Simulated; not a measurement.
# CaAl2Ge2, PBEsol: a self-consistent calculation at fixed positions

Program: an electronic-structure code (development build), plane waves with its own PAW datasets. The cell is strained, with displaced atoms. It was generated, and needn't be a real material.

## Input

Lengths are in Å, energies in eV and positions fractional. Keys for the starting density, mixing and convergence are left out.

```yaml
crystal:
  lattice:
    - [4.201635, -0.001296, -0.000571]
    - [-2.10194, 3.638094, -0.003364]
    - [-0.000982, -0.007242, 7.224946]
  atoms:
    - { symbol: Ca, position: [0.037077, 0.02732, 0.02203] }
    - { symbol: Al, position: [0.295771, 0.621382, 0.641979] }
    - { symbol: Al, position: [0.774353, 0.329755, 0.376367] }
    - { symbol: Ge, position: [0.382379, 0.604347, 0.285662] }
    - { symbol: Ge, position: [0.657913, 0.384827, 0.702276] }
kpoints:
  mp_grid: { grid: [5, 5, 3], shift: [0.0, 0.0, 0.0] }
magnetization:
  spin_polarized: false
scf:
  occupations: { method: fermi_dirac, width: 0.0328 }
  lower_state_search: "off"
hamiltonian:
  pseudopotentials: { kind: paw }
  xc: pbesol
basis:
  ecutwfc: 420
```

## Result

- Free energy: -11350.5433 eV per cell, -2270.1087 eV per atom (its zero depends on the PAW datasets)
- Energy extrapolated to zero smearing: -11350.5405 eV per cell
- Valence electrons: 44
- k-points at the start of the run: 38
- Spin: not polarised

Electrons near each atom are the smooth valence density's integral over a sphere (radii in Å: Ca 1.40, Al 1.40, Ge 1.40). The spheres may overlap, only waves up to 11 Å⁻¹ are summed, and the values aren't ionic charges.

| Atom | Electrons |
|---|---|
| Ca 1 | 8.40 |
| Al 2 | 2.28 |
| Al 3 | 2.28 |
| Ge 4 | 13.25 |
| Ge 5 | 13.31 |

Long-wave Fourier components of the smooth valence density, as its integral over the cell times exp(-iG·r), in electrons:

| h k l | d, Å | Re | Im |
|---|---|---|---|
| 0 0 1 | 7.225 | -1.13 | -1.29 |
| 1 -1 0 | 3.639 | 5.45 | 0.06 |
| 0 1 0 | 3.637 | -11.4 | -1.85 |
| 1 0 0 | 3.637 | -7.69 | 0.29 |
| 0 0 2 | 3.612 | -12.6 | -3.17 |
| 0 1 -1 | 3.252 | -1.17 | 0.11 |
| 1 -1 1 | 3.251 | 25.3 | -3.57 |
| 1 0 -1 | 3.251 | 23.2 | -3.41 |
| 1 -1 -1 | 3.249 | -12.2 | 3.97 |
| 1 0 1 | 3.247 | -5.02 | -1.43 |
| 0 1 1 | 3.246 | 21.9 | -0.64 |
| 0 1 -2 | 2.566 | 21.9 | -0.30 |
| 1 -1 2 | 2.565 | -4.24 | -1.02 |
| 1 0 -2 | 2.565 | 8.25 | -0.48 |

This state isn't known to be the ground state.
